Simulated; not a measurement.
# LaI2Ca3NP, PBEsol: a self-consistent calculation at fixed positions

Program: an electronic-structure code (development build), plane waves with its own PAW datasets. The cell is a stack of two films. It was generated, and needn't be a real material.

## Input

Lengths are in Å, energies in eV and positions fractional. Keys for the starting density, mixing and convergence are left out.

```yaml
crystal:
  lattice:
    - [4.258891, -0.019044, 0.009176]
    - [0.019044, -4.261596, -0.002599]
    - [0.025551, 0.007237, 12.082534]
  atoms:
    - { symbol: La, position: [0.266638, 0.957856, 0.241267] }
    - { symbol: I, position: [0.762984, 0.471116, 0.368108] }
    - { symbol: I, position: [0.781064, 0.481139, 0.101698] }
    - { symbol: Ca, position: [0.40388, 0.516189, 0.629313] }
    - { symbol: Ca, position: [0.936251, 0.529861, 0.865601] }
    - { symbol: Ca, position: [0.894319, 0.023884, 0.63797] }
    - { symbol: "N", position: [0.905888, 0.506384, 0.629123] }
    - { symbol: P, position: [0.402385, 0.012992, 0.863933] }
kpoints:
  mp_grid: { grid: [4, 4, 2], shift: [0.0, 0.0, 0.5] }
magnetization:
  spin_polarized: false
scf:
  occupations: { method: fermi_dirac }
  lower_state_search: "off"
hamiltonian:
  pseudopotentials: { kind: paw }
  xc: pbesol
basis:
  ecutwfc: 420
```

## Result

- Free energy: -27531.0886 eV per cell, -3441.3861 eV per atom (its zero depends on the PAW datasets)
- Energy extrapolated to zero smearing: -27531.0052 eV per cell
- Valence electrons: 85
- k-points at the start of the run: 16
- Spin: not polarised

Electrons near each atom are the smooth valence density's integral over a sphere (radii in Å: La 1.40, I 1.40, Ca 1.40, N 1.02, P 1.39). The spheres may overlap, only waves up to 11 Å⁻¹ are summed, and the values aren't ionic charges.

| Atom | Electrons |
|---|---|
| La 1 | 8.17 |
| I 2 | 15.12 |
| I 3 | 15.14 |
| Ca 4 | 8.90 |
| Ca 5 | 8.48 |
| Ca 6 | 8.91 |
| N 7 | 4.91 |
| P 8 | 4.23 |

Long-wave Fourier components of the smooth valence density, as its integral over the cell times exp(-iG·r), in electrons:

| h k l | d, Å | Re | Im |
|---|---|---|---|
| 0 0 1 | 12.082 | -4.00 | -3.43 |
| 0 0 2 | 6.041 | -8.86 | -9.30 |
| 0 1 0 | 4.261 | -27.8 | -1.27 |
| 1 0 0 | 4.259 | 10.4 | 23.0 |
| 0 0 3 | 4.027 | 11.1 | 3.09 |
| 1 0 1 | 4.022 | 9.41 | 4.02 |
| 0 1 -1 | 4.020 | 1.09 | -3.76 |
| 0 1 1 | 4.017 | -2.14 | 6.12 |
| 1 0 -1 | 4.011 | -6.00 | -3.99 |
| 1 0 2 | 3.488 | 0.35 | 6.04 |
| 0 1 -2 | 3.484 | -6.99 | -1.13 |
| 0 1 2 | 3.480 | -7.36 | -1.89 |
| 1 0 -2 | 3.474 | -0.34 | 6.99 |
| 1 1 0 | 3.026 | 0.70 | -22.7 |

This state isn't known to be the ground state.
